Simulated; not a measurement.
# CuS4Ge, r2SCAN: a self-consistent calculation at fixed positions

Program: an electronic-structure code (development build), plane waves with its own PAW datasets. The system is an isolated atom, molecule or cluster in a periodic box.

## Input

Lengths are in Å, energies in eV and positions fractional. Keys for the starting density, mixing and convergence are left out.

```yaml
crystal:
  lattice:
    - [14.572549, 0.0, 0.0]
    - [0.0, 14.415232, 0.0]
    - [0.0, 0.0, 16.135684]
  atoms:
    - { symbol: Cu, position: [0.512263901, 0.494813498, 0.431795253] }
    - { symbol: S, position: [0.494133267, 0.559927935, 0.559968621] }
    - { symbol: S, position: [0.377453222, 0.429471963, 0.370887158] }
    - { symbol: S, position: [0.554150553, 0.618427534, 0.340887651] }
    - { symbol: S, position: [0.622546778, 0.381572466, 0.443814877] }
    - { symbol: Ge, position: [0.452183497, 0.454695194, 0.659112349] }
kpoints:
  mp_grid: { grid: [1, 1, 1], shift: [0.0, 0.0, 0.0] }
magnetization:
  spin_polarized: false
scf:
  occupations: { method: fermi_dirac }
  lower_state_search: "off"
hamiltonian:
  pseudopotentials: { kind: paw }
  xc: r2scan
basis:
  ecutwfc: 500
```

## Result

- Free energy: -14548.8353 eV per cell, -2424.8059 eV per atom (its zero depends on the PAW datasets)
- Energy extrapolated to zero smearing: -14548.5232 eV per cell
- Valence electrons: 57
- k-points at the start of the run: 1
- Spin: not polarised

Electrons near each atom are the smooth valence density's integral over a sphere (radii in Å: Cu 1.40, S 1.32, Ge 1.40). The spheres may overlap, only waves up to 11 Å⁻¹ are summed, and the values aren't ionic charges.

| Atom | Electrons |
|---|---|
| Cu 1 | 18.46 |
| S 2 | 5.18 |
| S 3 | 4.88 |
| S 4 | 4.87 |
| S 5 | 4.91 |
| Ge 6 | 12.43 |

Long-wave Fourier components of the smooth valence density, as its integral over the cell times exp(-iG·r), in electrons:

| h k l | d, Å | Re | Im |
|---|---|---|---|
| 0 0 1 | 16.136 | -42.6 | -5.66 |
| 1 0 0 | 14.572 | -51.2 | -0.77 |
| 0 1 0 | 14.415 | -50.9 | -4.71 |
| 1 0 1 | 10.815 | 42.4 | 2.88 |
| 1 0 -1 | 10.815 | 34.4 | -4.89 |
| 0 1 1 | 10.750 | 40.4 | 7.61 |
| 0 1 -1 | 10.750 | 36.1 | -0.01 |
| 1 1 0 | 10.248 | 44.9 | 4.69 |
| 1 -1 0 | 10.248 | 47.4 | -1.17 |
| 1 1 1 | 8.651 | -41.0 | -4.26 |
| 1 1 -1 | 8.651 | -29.0 | -0.14 |
| 1 -1 1 | 8.651 | -35.3 | -0.49 |
| 1 -1 -1 | 8.651 | -34.0 | 5.32 |
| 0 0 2 | 8.068 | 12.1 | 12.0 |

This state isn't known to be the ground state.
